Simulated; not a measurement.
# Ta2Te6Fe2, a composed functional: a self-consistent calculation at fixed positions

Program: an electronic-structure code (development build), plane waves with its own PAW datasets. The cell is a slab in vacuum. It was generated, and needn't be a real material.

## Input

Lengths are in Å, energies in eV and positions fractional. Keys for the starting density, mixing and convergence are left out.

```yaml
crystal:
  lattice:
    - [8.006708, 0.0, 0.0]
    - [-2.7996, -9.111023, 0.0]
    - [0.0, 0.0, 15.437314]
  atoms:
    - { symbol: Ta, position: [0.299709, 0.291766, 0.002207] }
    - { symbol: Ta, position: [0.509929, 0.663742, 0.170983] }
    - { symbol: Te, position: [0.763658, 0.10767, 0.145442] }
    - { symbol: Te, position: [0.023613, 0.770152, 0.052977] }
    - { symbol: Te, position: [0.348642, 0.107327, 0.168915] }
    - { symbol: Te, position: [0.478545, 0.873747, 0.068179] }
    - { symbol: Te, position: [0.651139, 0.470747, 0.111907] }
    - { symbol: Te, position: [0.163647, 0.492147, 0.110165] }
    - { symbol: Fe, position: [0.027898, 0.083408, 0.092023], spin: 4.0 }
    - { symbol: Fe, position: [0.773772, 0.875897, 0.141511], spin: 4.0 }
kpoints:
  mp_grid: { grid: [3, 2, 1], shift: [0.0, 0.5, 0.0] }
magnetization:
  spin_polarized: true
scf:
  occupations: { method: fermi_dirac }
hamiltonian:
  pseudopotentials: { kind: paw }
  xc: { exchange: { b88: 0.63, rpw86: 0.37 }, correlation: lda }
basis:
  ecutwfc: 420
```

## Result

- Free energy: -71602.1310 eV per cell, -7160.2131 eV per atom (its zero depends on the PAW datasets)
- Energy extrapolated to zero smearing: -71601.9558 eV per cell
- Valence electrons: 154
- k-points at the start of the run: 3
- Spin: collinear
- Total spin moment of the cell: about 1.8 μB

Electrons near each atom are the smooth valence density's integral over a sphere (radii in Å: Ta 1.40, Te 1.40, Fe 1.40). The spheres may overlap, only waves up to 11 Å⁻¹ are summed, and the values aren't ionic charges. The spin moments are the program's own, from other spheres that don't overlap.

| Atom | Electrons | Spin moment, μB |
|---|---|---|
| Ta 1 | 10.78 | -1.40 |
| Ta 2 | 11.16 | -0.43 |
| Te 3 | 14.39 | -0.01 |
| Te 4 | 14.00 | 0.01 |
| Te 5 | 14.01 | 0.04 |
| Te 6 | 14.18 | 0.02 |
| Te 7 | 14.13 | 0.04 |
| Te 8 | 14.06 | 0.05 |
| Fe 9 | 15.44 | 2.50 |
| Fe 10 | 15.86 | 1.83 |

Long-wave Fourier components of the smooth valence density, as the integral over the cell of the density times exp(-iG·r), in electrons:

| h k l | d, Å | Re | Im |
|---|---|---|---|
| 0 0 1 | 15.437 | 112 | -89.8 |
| 0 1 0 | 9.111 | 21.1 | 5.23 |
| 0 1 1 | 7.846 | 17.4 | -10.8 |
| 0 1 -1 | 7.846 | 9.08 | 20.1 |
| 0 0 2 | 7.719 | 22.9 | -114 |
| 1 0 0 | 7.654 | -5.77 | 0.17 |
| 1 -1 0 | 6.952 | 24.0 | 14.2 |
| 1 0 1 | 6.857 | 11.4 | 3.88 |
| 1 0 -1 | 6.857 | -8.17 | -12.5 |
| 1 -1 1 | 6.338 | 30.5 | -3.66 |
| 1 -1 -1 | 6.338 | 4.50 | 19.9 |
| 0 1 2 | 5.889 | 5.33 | -14.6 |
| 0 1 -2 | 5.889 | -9.94 | 20.9 |
| 1 0 2 | 5.435 | 25.2 | -12.5 |

This state isn't known to be the ground state.
